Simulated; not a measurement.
# Sr2SbMnO6, PBE +U: a self-consistent calculation at fixed positions

Program: an electronic-structure code (development build), plane waves with its own PAW datasets. The cell is strained, with displaced atoms. It was generated, and needn't be a real material.

## Input

Lengths are in Å, energies in eV and positions fractional. Keys for the starting density, mixing and convergence are left out.

```yaml
crystal:
  lattice:
    - [0.024792, 5.281515, 0.026923]
    - [5.541042, 0.024792, -0.051982]
    - [2.820727, 2.63357, -3.777308]
  atoms:
    - { symbol: Sr, position: [0.258951, 0.77159, 0.4822] }
    - { symbol: Sr, position: [0.762186, 0.261893, 0.484904] }
    - { symbol: Sb, position: [0.004165, 0.001875, 0.998161] }
    - { symbol: Mn, position: [0.495739, 0.497545, 0.000173], spin: 4.5 }
    - { symbol: O, position: [0.761111, 0.765565, 0.465062] }
    - { symbol: O, position: [0.232596, 0.232278, 0.541301] }
    - { symbol: O, position: [0.265928, 0.264611, 0.95342] }
    - { symbol: O, position: [0.26654, 0.780631, 0.956905] }
    - { symbol: O, position: [0.783141, 0.785584, 0.94916] }
    - { symbol: O, position: [0.77895, 0.263706, 0.955779] }
kpoints:
  mp_grid: { grid: [4, 4, 5], shift: [0.5, 0.5, 0.0] }
magnetization:
  spin_polarized: true
scf:
  occupations: { method: fermi_dirac }
  lower_state_search: "off"
hamiltonian:
  pseudopotentials: { kind: paw }
  xc: pbe
  hubbard:
    projectors: all-electron-ortho-atomic
    sites: [{ species: Mn, l: d, u_eff: 4.11 }]
basis:
  ecutwfc: 420
```

## Result

- Free energy: -20877.0509 eV per cell, -2087.7051 eV per atom (its zero depends on the PAW datasets)
- Energy extrapolated to zero smearing: -20877.0408 eV per cell
- Valence electrons: 86
- k-points at the start of the run: 40
- Spin: collinear
- Total spin moment of the cell: about 4.0 μB

Electrons near each atom are the smooth valence density's integral over a sphere (radii in Å: Sr 1.40, Sb 1.40, Mn 1.40, O 0.95). The spheres may overlap, only waves up to 11 Å⁻¹ are summed, and the values aren't ionic charges. The spin moments are the program's own, from other spheres that don't overlap.

| Atom | Electrons | Spin moment, μB |
|---|---|---|
| Sr 1 | 8.15 | 0.00 |
| Sr 2 | 8.15 | 0.00 |
| Sb 3 | 15.92 | 0.00 |
| Mn 4 | 15.00 | 3.46 |
| O 5 | 5.94 | 0.02 |
| O 6 | 5.98 | 0.01 |
| O 7 | 5.88 | -0.01 |
| O 8 | 5.88 | -0.02 |
| O 9 | 5.85 | -0.02 |
| O 10 | 5.87 | -0.02 |

Eigenvalues of the Hubbard occupation matrices (spin up; spin down):

- Mn 4 3d: 0.58 0.94 1.00 1.00 1.00; 0.07 0.07 0.08 0.16 0.20

Long-wave Fourier components of the smooth valence density, as the integral over the cell of the density times exp(-iG·r), in electrons:

| h k l | d, Å | Re | Im |
|---|---|---|---|
| 0 1 1 | 4.504 | 1.30 | -0.01 |
| 0 1 0 | 4.421 | 1.74 | -0.56 |
| 1 0 0 | 4.345 | 1.00 | -0.74 |
| 1 0 1 | 4.302 | 1.07 | -0.33 |
| 1 1 1 | 3.841 | 20.2 | 1.07 |
| 1 -1 0 | 3.805 | 20.2 | -0.27 |
| 0 0 1 | 3.764 | 19.5 | 4.93 |
| 0 2 1 | 2.770 | 17.8 | -0.65 |
| 1 -1 -1 | 2.704 | 17.4 | -1.07 |
| 1 1 2 | 2.696 | 17.6 | 0.36 |
| 1 1 0 | 2.680 | 17.2 | -1.24 |
| 1 -1 1 | 2.648 | 17.0 | 1.54 |
| 2 0 1 | 2.641 | 16.9 | 0.22 |
| 1 2 2 | 2.349 | -0.63 | -0.79 |

This state isn't known to be the ground state.
